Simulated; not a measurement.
# LiF6Pd, PBE with spin-orbit coupling: a self-consistent calculation at fixed positions

Program: an electronic-structure code (development build), plane waves with its own PAW datasets. The cell is a known structure type with other elements put in, then strained and with its atoms displaced. It was generated, and needn't be a real material.

## Input

Lengths are in Å, energies in eV and positions fractional. Keys for the starting density, mixing and convergence are left out.

```yaml
crystal:
  lattice:
    - [2.551262, 4.319983, -0.021175]
    - [-2.478221, 4.277813, -0.097263]
    - [-2.43127, 1.347801, 4.456669]
  atoms:
    - { symbol: Li, position: [0.503191, 0.993804, 0.500457] }
    - { symbol: F, position: [0.245758, 0.83602, 0.796672] }
    - { symbol: F, position: [0.887343, 0.453254, 0.784792] }
    - { symbol: F, position: [0.640556, 0.103266, 0.801647] }
    - { symbol: F, position: [0.758482, 0.147447, 0.22415] }
    - { symbol: F, position: [0.100212, 0.533542, 0.211061] }
    - { symbol: F, position: [0.379159, 0.867367, 0.216963] }
    - { symbol: Pd, position: [0.99831, 0.998926, 0.994184], spin: 1, spin_axis: [0.50851, 0.86105, -0.00422] }
kpoints:
  mp_grid: { grid: [4, 5, 4], shift: [0.0, 0.5, 0.0] }
magnetization:
  noncollinear: true
  spin_orbit: true
scf:
  occupations: { method: fermi_dirac, width: 0.097 }
hamiltonian:
  pseudopotentials: { kind: paw_fr }
  xc: pbe
basis:
  ecutwfc: 420
```

## Result

- Free energy: -12024.8574 eV per cell, -1503.1072 eV per atom (its zero depends on the PAW datasets)
- Energy extrapolated to zero smearing: -12024.7645 eV per cell
- Valence electrons: 63
- k-points at the start of the run: 80
- Spin: spinor wavefunctions
- Total spin moment of the cell: about (0.2, 0.2, 0.0) μB

Electrons near each atom are the smooth valence density's integral over a sphere (radii in Å: Li 1.40, F 0.96, Pd 1.40). The spheres may overlap, only waves up to 11 Å⁻¹ are summed, and the values aren't ionic charges. The spin moments are the program's own, under a smooth weight round each atom that overlaps its neighbours', so an atom can show some of a neighbour's spin and they needn't add up to the total.

| Atom | Electrons | Spin moment (x, y, z), μB |
|---|---|---|
| Li 1 | 2.94 | 0.00, 0.00, 0.00 |
| F 2 | 6.76 | 0.03, 0.03, -0.01 |
| F 3 | 6.74 | 0.03, 0.03, -0.01 |
| F 4 | 6.76 | 0.02, 0.03, 0.00 |
| F 5 | 6.70 | 0.03, 0.03, 0.00 |
| F 6 | 6.70 | 0.02, 0.03, 0.00 |
| F 7 | 6.69 | 0.02, 0.03, 0.00 |
| Pd 8 | 19.41 | 0.08, 0.10, -0.01 |

Long-wave Fourier components of the smooth valence density, as its integral over the cell times exp(-iG·r), in electrons:

| h k l | d, Å | Re | Im |
|---|---|---|---|
| 0 0 1 | 4.511 | 21.0 | 0.10 |
| 1 0 0 | 4.177 | 13.3 | 1.08 |
| 1 1 0 | 4.130 | 14.4 | 0.00 |
| 0 1 1 | 4.056 | 13.6 | 0.96 |
| 0 1 0 | 3.703 | 18.6 | 0.84 |
| 1 0 -1 | 3.652 | 18.8 | -0.75 |
| 1 1 1 | 3.582 | 18.8 | 1.50 |
| 1 1 -1 | 2.696 | 9.21 | -0.27 |
| 1 0 1 | 2.693 | 8.67 | 0.54 |
| 0 1 2 | 2.609 | 9.79 | 2.28 |
| 1 -1 -1 | 2.514 | -3.66 | -0.16 |
| 2 1 0 | 2.508 | -0.29 | 0.40 |
| 1 2 1 | 2.470 | -3.61 | -0.76 |
| 0 1 -1 | 2.335 | 7.36 | -0.08 |

This state isn't known to be the ground state.
